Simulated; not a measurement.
# Ga2Co4, PBE: a self-consistent calculation at fixed positions

Program: an electronic-structure code (development build), plane waves with its own PAW datasets. The cell is a known structure type with other elements put in, at an estimated volume. It was generated, and needn't be a real material.

## Input

Lengths are in Å, energies in eV and positions fractional. Keys for the starting density, mixing and convergence are left out.

```yaml
crystal:
  lattice:
    - [-2.851901, 2.851901, 2.426773]
    - [2.851901, -2.851901, 2.426773]
    - [2.851901, 2.851901, -2.426773]
  atoms:
    - { symbol: Ga, position: [0.25, 0.25, 0.0] }
    - { symbol: Ga, position: [0.75, 0.75, 0.0] }
    - { symbol: Co, position: [0.6677, 0.1677, 0.8354] }
    - { symbol: Co, position: [0.1677, 0.3323, 0.5] }
    - { symbol: Co, position: [0.3323, 0.8323, 0.1646] }
    - { symbol: Co, position: [0.8323, 0.6677, 0.5] }
kpoints:
  mp_grid: { grid: [5, 5, 5], shift: [0.0, 0.0, 0.0] }
magnetization:
  spin_polarized: false
scf:
  occupations: { method: cold, width: 0.0224 }
  lower_state_search: "off"
hamiltonian:
  pseudopotentials: { kind: paw }
  xc: pbe
basis:
  ecutwfc: 420
```

## Result

- Free energy: -28068.5284 eV per cell, -4678.0881 eV per atom (its zero depends on the PAW datasets)
- Energy extrapolated to zero smearing: -28068.5280 eV per cell
- Valence electrons: 94
- k-points at the start of the run: 18
- Spin: not polarised

Electrons near each atom are the smooth valence density's integral over a sphere (radii in Å: Ga 1.40, Co 1.39). The spheres may overlap, only waves up to 11 Å⁻¹ are summed, and the values aren't ionic charges.

| Atom | Electrons |
|---|---|
| Ga 1 | 12.69 |
| Ga 2 | 12.69 |
| Co 3 | 16.59 |
| Co 4 | 16.59 |
| Co 5 | 16.59 |
| Co 6 | 16.59 |

Long-wave Fourier components of the smooth valence density, as its integral over the cell times exp(-iG·r), in electrons:

| h k l | d, Å | Re | Im |
|---|---|---|---|
| 0 0 1 | 4.033 | 6.93 | 0.00 |
| 1 -1 0 | 4.033 | 6.93 | 0.00 |
| 1 -1 1 | 2.852 | -7.48 | 0.00 |
| 1 -1 -1 | 2.852 | -7.48 | 0.00 |
| 1 1 -1 | 2.427 | 28.4 | 0.00 |
| 0 1 -2 | 2.258 | -31.4 | 0.00 |
| 1 0 1 | 2.258 | -31.4 | 0.00 |
| 0 1 1 | 2.258 | 31.4 | 0.00 |
| 1 0 -2 | 2.258 | 31.4 | 0.00 |
| 1 -2 0 | 2.258 | -31.4 | 0.00 |
| 1 -2 1 | 2.258 | 31.4 | 0.00 |
| 2 -1 0 | 2.258 | 31.4 | 0.00 |
| 2 -1 -1 | 2.258 | -31.4 | 0.00 |
| 0 2 -1 | 2.079 | -23.8 | 0.00 |

This state isn't known to be the ground state.
